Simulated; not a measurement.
# HfSi2Se2, a composed functional: a self-consistent calculation at fixed positions

Program: an electronic-structure code (development build), plane waves with its own PAW datasets. The cell is a crystal's, with a point defect. It was generated, and needn't be a real material.

## Input

Lengths are in Å, energies in eV and positions fractional. Keys for the starting density, mixing and convergence are left out.

```yaml
crystal:
  lattice:
    - [3.661674, 0.013895, -0.059851]
    - [0.013895, 3.601159, 0.028399]
    - [-0.137179, 0.065092, 8.132015]
  atoms:
    - { symbol: Hf, position: [0.506504, 0.019296, 0.737273] }
    - { symbol: Si, position: [0.982302, 0.997014, 0.001167] }
    - { symbol: Si, position: [0.480767, 0.495427, 0.022714] }
    - { symbol: Se, position: [0.99036, 0.511649, 0.635194] }
    - { symbol: Se, position: [0.494283, 0.014673, 0.376738] }
kpoints:
  mp_grid: { grid: [3, 3, 1], shift: [0, 0, 0] }
magnetization:
  spin_polarized: false
scf:
  occupations: { method: fermi_dirac }
hamiltonian:
  pseudopotentials: { kind: paw }
  xc: { preset: r2scan0, exx: 0.068 }
basis:
  ecutwfc: 500
```

## Result

The hybrid ran on the mesh above. Its free energy and density were then corrected to a 5×5×3 mesh, by adding the change that an r2SCAN run showed between the two meshes.

- Free energy: -27966.1255 eV per cell, -5593.2251 eV per atom (its zero depends on the PAW datasets)
- Valence electrons: 66
- k-points at the start of the run: 5
- Spin: not polarised

Electrons near each atom are the smooth valence density's integral over a sphere (radii in Å: Hf 1.40, Si 1.40, Se 1.40). The spheres may overlap, only waves up to 11 Å⁻¹ are summed, and the values aren't ionic charges.

| Atom | Electrons |
|---|---|
| Hf 1 | 23.98 |
| Si 2 | 3.28 |
| Si 3 | 3.18 |
| Se 4 | 15.19 |
| Se 5 | 14.68 |

Long-wave Fourier components of the smooth valence density, as its integral over the cell times exp(-iG·r), in electrons:

| h k l | d, Å | Re | Im |
|---|---|---|---|
| 0 0 1 | 8.128 | -16.0 | 24.4 |
| 0 0 2 | 4.064 | -17.7 | -3.48 |
| 1 0 0 | 3.660 | -19.3 | 1.11 |
| 0 1 0 | 3.601 | 19.1 | -2.58 |
| 1 0 -1 | 3.380 | 3.72 | 1.30 |
| 0 1 1 | 3.312 | -1.14 | 2.15 |
| 1 0 1 | 3.296 | 0.47 | -1.72 |
| 0 1 -1 | 3.273 | -2.84 | -1.40 |
| 1 0 -2 | 2.766 | 13.5 | 16.8 |
| 0 1 2 | 2.717 | -12.9 | 19.6 |
| 0 0 3 | 2.709 | 20.5 | -17.6 |
| 1 0 2 | 2.676 | 15.2 | -18.0 |
| 0 1 -2 | 2.674 | -15.4 | -15.8 |
| 1 1 0 | 2.577 | -33.7 | 3.36 |

This state isn't known to be the ground state.
